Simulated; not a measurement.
# SnTaO3, r2SCAN: a self-consistent calculation at fixed positions

Program: an electronic-structure code (development build), plane waves with its own PAW datasets. The cell matches entry 1001775 of the Crystallography Open Database, at 1.043 times its volume per atom.

## Input

Lengths are in Å, energies in eV and positions fractional. Keys for the starting density, mixing and convergence are left out.

```yaml
crystal:
  lattice:
    - [3.934435, 0.0, 0.0]
    - [0.0, 3.934435, 0.0]
    - [0.0, 0.0, 3.934435]
  atoms:
    - { symbol: Sn, position: [0.0, 0.0, 0.0] }
    - { symbol: Ta, position: [0.5, 0.5, 0.5] }
    - { symbol: O, position: [0.0, 0.5, 0.5] }
    - { symbol: O, position: [0.5, 0.0, 0.5] }
    - { symbol: O, position: [0.5, 0.5, 0.0] }
kpoints:
  mp_grid: { grid: [5, 5, 5], shift: [0.0, 0.0, 0.0] }
magnetization:
  spin_polarized: false
scf:
  occupations: { method: gaussian, width: 0.0655 }
  lower_state_search: "off"
hamiltonian:
  pseudopotentials: { kind: paw }
  xc: r2scan
basis:
  ecutwfc: 500
```

## Result

- Free energy: -17690.8145 eV per cell, -3538.1629 eV per atom (its zero depends on the PAW datasets)
- Energy extrapolated to zero smearing: -17690.8099 eV per cell
- Valence electrons: 45
- k-points at the start of the run: 10
- Spin: not polarised

Electrons near each atom are the smooth valence density's integral over a sphere (radii in Å: Sn 1.40, Ta 1.40, O 0.95). The spheres may overlap, only waves up to 11 Å⁻¹ are summed, and the values aren't ionic charges.

| Atom | Electrons |
|---|---|
| Sn 1 | 11.99 |
| Ta 2 | 12.17 |
| O 3 | 5.84 |
| O 4 | 5.84 |
| O 5 | 5.84 |

Long-wave Fourier components of the smooth valence density, as its integral over the cell times exp(-iG·r), in electrons:

| h k l | d, Å | Re | Im |
|---|---|---|---|
| 0 0 1 | 3.934 | -3.65 | 0.00 |
| 0 1 0 | 3.934 | -3.65 | 0.00 |
| 1 0 0 | 3.934 | -3.65 | 0.00 |
| 0 1 1 | 2.782 | 9.23 | 0.00 |
| 0 1 -1 | 2.782 | 9.23 | 0.00 |
| 1 0 1 | 2.782 | 9.23 | 0.00 |
| 1 0 -1 | 2.782 | 9.23 | 0.00 |
| 1 1 0 | 2.782 | 9.23 | 0.00 |
| 1 -1 0 | 2.782 | 9.23 | 0.00 |
| 1 1 1 | 2.272 | 12.5 | 0.00 |
| 1 1 -1 | 2.272 | 12.5 | 0.00 |
| 1 -1 1 | 2.272 | 12.5 | 0.00 |
| 1 -1 -1 | 2.272 | 12.5 | 0.00 |
| 0 0 2 | 1.967 | 17.5 | 0.00 |

This state isn't known to be the ground state.
